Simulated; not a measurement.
# Rb4Ag2S8Ta2, BLYP: a self-consistent calculation at fixed positions

Program: an electronic-structure code (development build), plane waves with its own PAW datasets. The cell is a slab in vacuum. It was generated, and needn't be a real material.

## Input

Lengths are in Å, energies in eV and positions fractional. Keys for the starting density, mixing and convergence are left out.

```yaml
crystal:
  lattice:
    - [14.72766, 0.0, 0.0]
    - [1.729991, -7.243676, 0.0]
    - [0.0, 0.0, 20.69106859]
  atoms:
    - { symbol: Rb, position: [0.092166, 0.942667, 0.58919473] }
    - { symbol: Rb, position: [0.789819, 0.933995, 0.57345714] }
    - { symbol: Rb, position: [0.129367, 0.271347, 0.41080527] }
    - { symbol: Rb, position: [0.427841, 0.280129, 0.42914828] }
    - { symbol: Ag, position: [0.438573, 0.940574, 0.58239774] }
    - { symbol: Ag, position: [0.776021, 0.269398, 0.41773312] }
    - { symbol: S, position: [0.935414, 0.130168, 0.4669334] }
    - { symbol: S, position: [0.988775, 0.570764, 0.51260169] }
    - { symbol: S, position: [0.739474, 0.56023, 0.4959522] }
    - { symbol: S, position: [0.659357, 0.074672, 0.41291308] }
    - { symbol: S, position: [0.280111, 0.09662, 0.53042069] }
    - { symbol: S, position: [0.230997, 0.648391, 0.48314982] }
    - { symbol: S, position: [0.478311, 0.647033, 0.50554592] }
    - { symbol: S, position: [0.553564, 0.151211, 0.58420511] }
    - { symbol: Ta, position: [0.329044, 0.826178, 0.47423563] }
    - { symbol: Ta, position: [0.883198, 0.396574, 0.52946654] }
kpoints:
  mp_grid: { grid: [2, 3, 1], shift: [0.5, 0.0, 0.0] }
magnetization:
  spin_polarized: false
scf:
  occupations: { method: fermi_dirac }
  lower_state_search: "off"
hamiltonian:
  pseudopotentials: { kind: paw }
  xc: blyp
efield:
  axis: 3
  dipole_correction: true
basis:
  ecutwfc: 420
```

## Result

- Free energy: -55503.5391 eV per cell, -3468.9712 eV per atom (its zero depends on the PAW datasets)
- Energy extrapolated to zero smearing: -55503.2648 eV per cell
- Valence electrons: 148
- k-points at the start of the run: 3
- Spin: not polarised

Electrons near each atom are the smooth valence density's integral over a sphere (radii in Å: Rb 1.40, Ag 1.40, S 1.32, Ta 1.40). The spheres may overlap, only waves up to 11 Å⁻¹ are summed, and the values aren't ionic charges.

| Atom | Electrons |
|---|---|
| Rb 1 | 7.42 |
| Rb 2 | 7.43 |
| Rb 3 | 7.43 |
| Rb 4 | 7.43 |
| Ag 5 | 17.95 |
| Ag 6 | 17.97 |
| S 7 | 5.35 |
| S 8 | 5.33 |
| S 9 | 5.29 |
| S 10 | 5.01 |
| S 11 | 5.39 |
| S 12 | 5.43 |
| S 13 | 5.22 |
| S 14 | 4.99 |
| Ta 15 | 11.34 |
| Ta 16 | 11.26 |

Long-wave Fourier components of the smooth valence density, as the integral over the cell of the density times exp(-iG·r), in electrons:

| h k l | d, Å | Re | Im |
|---|---|---|---|
| 0 0 1 | 20.691 | -134 | 0.13 |
| 1 0 0 | 14.325 | -7.91 | 5.80 |
| 1 0 1 | 11.778 | 12.4 | -9.35 |
| 1 0 -1 | 11.778 | 0.20 | 0.50 |
| 0 0 2 | 10.345 | 97.3 | -0.24 |
| 1 0 2 | 8.387 | -11.7 | 8.76 |
| 1 0 -2 | 8.387 | 7.67 | -7.10 |
| 0 1 0 | 7.244 | 21.6 | -17.8 |
| 1 1 0 | 7.170 | 6.36 | -27.0 |
| 2 0 0 | 7.162 | -7.66 | 31.2 |
| 0 0 3 | 6.897 | -50.4 | 0.29 |
| 0 1 1 | 6.837 | -34.2 | 27.3 |
| 0 1 -1 | 6.837 | 0.46 | 0.77 |
| 1 1 1 | 6.774 | -2.97 | 14.7 |

This state isn't known to be the ground state.
